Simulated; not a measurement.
# Na6P2Se8, LDA: a self-consistent calculation at fixed positions

Program: an electronic-structure code (development build), plane waves with its own PAW datasets. The cell is a known structure type with other elements put in, then strained and with its atoms displaced. It was generated, and needn't be a real material.

## Input

Lengths are in Å, energies in eV and positions fractional. Keys for the starting density, mixing and convergence are left out.

```yaml
crystal:
  lattice:
    - [7.271552, -0.007527, 0.001236]
    - [-0.007527, 7.257696, -0.0149]
    - [0.001259, -0.015167, 7.376488]
  atoms:
    - { symbol: Na, position: [0.009264, 0.49712, 0.425575] }
    - { symbol: Na, position: [0.497059, 0.993792, 0.579891] }
    - { symbol: Na, position: [0.498339, 0.995703, 0.066007] }
    - { symbol: Na, position: [0.008363, 0.495828, 0.928833] }
    - { symbol: Na, position: [0.999883, 0.997197, 0.999136] }
    - { symbol: Na, position: [0.497978, 0.501581, 0.508132] }
    - { symbol: P, position: [0.003019, 0.002652, 0.501874] }
    - { symbol: P, position: [0.493335, 0.502311, 0.008308] }
    - { symbol: Se, position: [0.317485, 0.356925, 0.160607] }
    - { symbol: Se, position: [0.350455, 0.687968, 0.829535] }
    - { symbol: Se, position: [0.695645, 0.657676, 0.16913] }
    - { symbol: Se, position: [0.652511, 0.321979, 0.833119] }
    - { symbol: Se, position: [0.815333, 0.160757, 0.338486] }
    - { symbol: Se, position: [0.836994, 0.817184, 0.670085] }
    - { symbol: Se, position: [0.183845, 0.849557, 0.338116] }
    - { symbol: Se, position: [0.154125, 0.186125, 0.670103] }
kpoints:
  mp_grid: { grid: [3, 3, 3], shift: [0.0, 0.0, 0.5] }
magnetization:
  spin_polarized: false
scf:
  occupations: { method: fermi_dirac }
  lower_state_search: "off"
hamiltonian:
  pseudopotentials: { kind: paw }
  xc: lda
basis:
  ecutwfc: 420
```

## Result

- Free energy: -53328.7321 eV per cell, -3333.0458 eV per atom (its zero depends on the PAW datasets)
- Energy extrapolated to zero smearing: -53328.7320 eV per cell
- Valence electrons: 192
- k-points at the start of the run: 14
- Spin: not polarised

Electrons near each atom are the smooth valence density's integral over a sphere (radii in Å: Na 1.40, P 1.39, Se 1.40). The spheres may overlap, only waves up to 11 Å⁻¹ are summed, and the values aren't ionic charges.

| Atom | Electrons |
|---|---|
| Na 1 | 8.26 |
| Na 2 | 8.26 |
| Na 3 | 8.23 |
| Na 4 | 8.25 |
| Na 5 | 8.21 |
| Na 6 | 8.22 |
| P 7 | 5.43 |
| P 8 | 5.55 |
| Se 9 | 15.34 |
| Se 10 | 15.18 |
| Se 11 | 15.11 |
| Se 12 | 15.15 |
| Se 13 | 15.16 |
| Se 14 | 15.12 |
| Se 15 | 15.22 |
| Se 16 | 15.20 |

Long-wave Fourier components of the smooth valence density, as the integral over the cell of the density times exp(-iG·r), in electrons:

| h k l | d, Å | Re | Im |
|---|---|---|---|
| 0 0 1 | 7.376 | 0.12 | 2.01 |
| 1 0 0 | 7.271 | -0.35 | -0.31 |
| 0 1 0 | 7.258 | -1.04 | 0.94 |
| 0 1 -1 | 5.184 | -18.5 | -1.07 |
| 1 0 1 | 5.179 | -17.4 | -2.58 |
| 1 0 -1 | 5.178 | -18.1 | 2.17 |
| 0 1 1 | 5.163 | -18.1 | 1.41 |
| 1 -1 0 | 5.142 | 16.6 | 2.07 |
| 1 1 0 | 5.131 | 15.5 | -0.99 |
| 1 -1 1 | 4.225 | -0.05 | 0.50 |
| 1 1 -1 | 4.218 | -2.76 | 1.88 |
| 1 -1 -1 | 4.212 | 2.19 | -1.55 |
| 1 1 1 | 4.207 | -0.09 | 1.20 |
| 0 0 2 | 3.688 | -12.3 | -0.19 |

This state isn't known to be the ground state.
